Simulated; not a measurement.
# Ge2AlOs2, r2SCAN: a self-consistent calculation at fixed positions

Program: an electronic-structure code (development build), plane waves with its own PAW datasets. The cell is a known structure type with other elements put in, at an estimated volume. It was generated, and needn't be a real material.

## Input

Lengths are in Å, energies in eV and positions fractional. Keys for the starting density, mixing and convergence are left out.

```yaml
crystal:
  lattice:
    - [0.0, 3.98118735, 0.0]
    - [3.98118735, 0.0, 0.0]
    - [1.99059367, 1.99059367, -4.64471824]
  atoms:
    - { symbol: Ge, position: [0.375, 0.375, 0.25] }
    - { symbol: Ge, position: [0.625, 0.625, 0.75] }
    - { symbol: Al, position: [0.0, 0.0, 0.0] }
    - { symbol: Os, position: [0.75, 0.25, 0.5] }
    - { symbol: Os, position: [0.25, 0.75, 0.5] }
kpoints:
  mp_grid: { grid: [5, 5, 4], shift: [0.5, 0.5, 0.5] }
magnetization:
  spin_polarized: false
scf:
  occupations: { method: fermi_dirac, width: 0.0693 }
  lower_state_search: "off"
hamiltonian:
  pseudopotentials: { kind: paw }
  xc: r2scan
basis:
  ecutwfc: 500
```

## Result

- Free energy: -31938.3220 eV per cell, -6387.6644 eV per atom (its zero depends on the PAW datasets)
- Energy extrapolated to zero smearing: -31938.2861 eV per cell
- Valence electrons: 63
- k-points at the start of the run: 30
- Spin: not polarised

Electrons near each atom are the smooth valence density's integral over a sphere (radii in Å: Ge 1.40, Al 1.40, Os 1.40). The spheres may overlap, only waves up to 11 Å⁻¹ are summed, and the values aren't ionic charges.

| Atom | Electrons |
|---|---|
| Ge 1 | 14.25 |
| Ge 2 | 14.25 |
| Al 3 | 1.78 |
| Os 4 | 15.47 |
| Os 5 | 15.47 |

Long-wave Fourier components of the smooth valence density, as its integral over the cell times exp(-iG·r), in electrons:

| h k l | d, Å | Re | Im |
|---|---|---|---|
| 0 0 1 | 4.645 | -23.7 | 0.00 |
| 0 1 0 | 3.659 | -14.3 | 0.00 |
| 0 1 1 | 3.659 | -14.3 | 0.00 |
| 1 0 0 | 3.659 | -14.3 | 0.00 |
| 1 0 1 | 3.659 | -14.3 | 0.00 |
| 1 -1 0 | 2.815 | 1.83 | 0.00 |
| 1 1 1 | 2.815 | 1.83 | 0.00 |
| 0 1 2 | 2.444 | 12.1 | 0.00 |
| 1 0 2 | 2.444 | 12.1 | 0.00 |
| 0 1 -1 | 2.444 | 12.1 | 0.00 |
| 1 0 -1 | 2.444 | 12.1 | 0.00 |
| 1 -1 1 | 2.408 | 14.0 | 0.00 |
| 1 -1 -1 | 2.408 | 14.0 | 0.00 |
| 1 1 0 | 2.408 | 14.0 | 0.00 |

This state isn't known to be the ground state.
